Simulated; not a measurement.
# Ni4O6, r2SCAN: a self-consistent calculation at fixed positions

Program: an electronic-structure code (development build), plane waves with its own PAW datasets. The cell is a known structure type with other elements put in, at an estimated volume. It was generated, and needn't be a real material.

## Input

Lengths are in Å, energies in eV and positions fractional. Keys for the starting density, mixing and convergence are left out.

```yaml
crystal:
  lattice:
    - [5.319715, 0.0, 0.0]
    - [0.0, 2.810703, -4.099245]
    - [-2.321914, 1.583908, 4.099245]
  atoms:
    - { symbol: Ni, position: [0.3, 0.1, 0.2], spin: 2.0 }
    - { symbol: Ni, position: [0.2, 0.4, 0.8], spin: 2.0 }
    - { symbol: Ni, position: [0.7, 0.9, 0.8], spin: 2.0 }
    - { symbol: Ni, position: [0.8, 0.6, 0.2], spin: 2.0 }
    - { symbol: O, position: [0.75, 0.8, 0.05] }
    - { symbol: O, position: [0.75, 0.7, 0.5] }
    - { symbol: O, position: [0.75, 0.25, 0.95] }
    - { symbol: O, position: [0.25, 0.2, 0.95] }
    - { symbol: O, position: [0.25, 0.3, 0.5] }
    - { symbol: O, position: [0.25, 0.75, 0.05] }
kpoints:
  mp_grid: { grid: [4, 5, 5], shift: [0.5, 0.0, 0.5] }
magnetization:
  spin_polarized: true
scf:
  occupations: { method: fermi_dirac }
hamiltonian:
  pseudopotentials: { kind: paw }
  xc: r2scan
basis:
  ecutwfc: 500
```

## Result

- Free energy: -26764.8720 eV per cell, -2676.4872 eV per atom (its zero depends on the PAW datasets)
- Energy extrapolated to zero smearing: -26764.7961 eV per cell
- Valence electrons: 108
- k-points at the start of the run: 50 (the crystal's symmetry wasn't imposed)
- Spin: collinear
- Total spin moment of the cell: about 3.4 μB

Electrons near each atom are the smooth valence density's integral over a sphere (radii in Å: Ni 1.38, O 0.95). The spheres may overlap, only waves up to 11 Å⁻¹ are summed, and the values aren't ionic charges. The spin moments are the program's own, from other spheres that don't overlap.

| Atom | Electrons | Spin moment, μB |
|---|---|---|
| Ni 1 | 22.33 | 0.50 |
| Ni 2 | 22.33 | 0.50 |
| Ni 3 | 22.33 | 0.50 |
| Ni 4 | 22.33 | 0.50 |
| O 5 | 6.43 | 0.17 |
| O 6 | 6.43 | 0.17 |
| O 7 | 6.43 | 0.17 |
| O 8 | 6.43 | 0.17 |
| O 9 | 6.43 | 0.17 |
| O 10 | 6.43 | 0.17 |

Long-wave Fourier components of the smooth valence density, as the integral over the cell of the density times exp(-iG·r), in electrons:

| h k l | d, Å | Re | Im |
|---|---|---|---|
| 0 0 1 | 3.624 | 26.8 | 0.00 |
| 1 -1 0 | 3.624 | 26.8 | 0.00 |
| 1 1 -1 | 3.624 | 26.8 | 0.00 |
| 1 1 0 | 2.648 | -48.0 | 0.00 |
| 1 -1 1 | 2.648 | -48.0 | 0.00 |
| 2 0 -1 | 2.648 | -48.0 | 0.00 |
| 1 -1 -1 | 2.485 | 40.2 | 0.00 |
| 0 2 -1 | 2.485 | 40.2 | 0.00 |
| 1 1 -2 | 2.485 | 40.2 | 0.00 |
| 2 0 0 | 2.240 | -57.3 | 0.00 |
| 0 1 1 | 2.173 | 8.20 | 0.00 |
| 0 1 -2 | 2.173 | -8.20 | 0.00 |
| 1 2 -1 | 2.173 | -8.21 | 0.00 |
| 2 -1 -1 | 2.173 | -8.20 | 0.00 |

This state isn't known to be the ground state.
